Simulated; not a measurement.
# La2Fe2S4, a composed functional: a self-consistent calculation at fixed positions

Program: an electronic-structure code (development build), plane waves with its own PAW datasets. The cell is a known structure type with other elements put in, at an estimated volume. It was generated, and needn't be a real material.

## Input

Lengths are in Å, energies in eV and positions fractional. Keys for the starting density, mixing and convergence are left out.

```yaml
crystal:
  lattice:
    - [0.0, 5.484609, 0.0]
    - [6.020698, -2.742304, 0.0]
    - [2.828182, 2.742304, -6.288568]
  atoms:
    - { symbol: La, position: [0.034, 0.709, 0.641] }
    - { symbol: La, position: [0.966, 0.291, 0.359] }
    - { symbol: Fe, position: [0.254, 0.0, 0.0] }
    - { symbol: Fe, position: [0.746, 0.0, 0.0] }
    - { symbol: S, position: [0.259, 0.219, 0.701] }
    - { symbol: S, position: [0.741, 0.781, 0.299] }
    - { symbol: S, position: [0.416, 0.74, 0.908] }
    - { symbol: S, position: [0.584, 0.26, 0.092] }
kpoints:
  mp_grid: { grid: [3, 2, 2], shift: [0, 0, 0] }
magnetization:
  spin_polarized: false
scf:
  occupations: { method: fermi_dirac }
hamiltonian:
  pseudopotentials: { kind: paw }
  xc:
    exchange: hjs_pbesol
    correlation: pbesol
    exx: { coeff: 0.174, omega: 0.291 }
basis:
  ecutwfc: 420
```

## Result

The hybrid ran on the mesh above. Its free energy and density were then corrected to a 4×4×3 mesh, by adding the change that a PBEsol run showed between the two meshes.

- Free energy: -24828.1759 eV per cell, -3103.5220 eV per atom (its zero depends on the PAW datasets)
- Valence electrons: 78
- k-points at the start of the run: 8
- Spin: not polarised

Electrons near each atom are the smooth valence density's integral over a sphere (radii in Å: La 1.40, Fe 1.40, S 1.32). The spheres may overlap, only waves up to 11 Å⁻¹ are summed, and the values aren't ionic charges.

| Atom | Electrons |
|---|---|
| La 1 | 7.98 |
| La 2 | 7.98 |
| Fe 3 | 15.65 |
| Fe 4 | 15.65 |
| S 5 | 5.21 |
| S 6 | 5.21 |
| S 7 | 5.28 |
| S 8 | 5.28 |

Long-wave Fourier components of the smooth valence density, as its integral over the cell times exp(-iG·r), in electrons:

| h k l | d, Å | Re | Im |
|---|---|---|---|
| 0 0 1 | 6.289 | 24.4 | 0.00 |
| 0 1 0 | 5.491 | 26.0 | 0.00 |
| 0 1 1 | 5.369 | 22.2 | 0.00 |
| 1 0 1 | 4.884 | -2.31 | 0.00 |
| 1 -1 0 | 4.884 | -2.31 | 0.00 |
| 1 0 0 | 4.311 | 3.96 | 0.00 |
| 1 -1 1 | 4.311 | 3.96 | 0.00 |
| 1 0 2 | 3.522 | -7.46 | 0.00 |
| 1 -1 -1 | 3.522 | -7.46 | 0.00 |
| 0 1 -1 | 3.488 | 30.2 | 0.00 |
| 0 1 2 | 3.394 | 23.2 | 0.00 |
| 1 1 1 | 3.221 | 0.82 | 0.00 |
| 1 -2 0 | 3.221 | 0.81 | 0.00 |
| 0 0 2 | 3.144 | 19.4 | 0.00 |

This state isn't known to be the ground state.
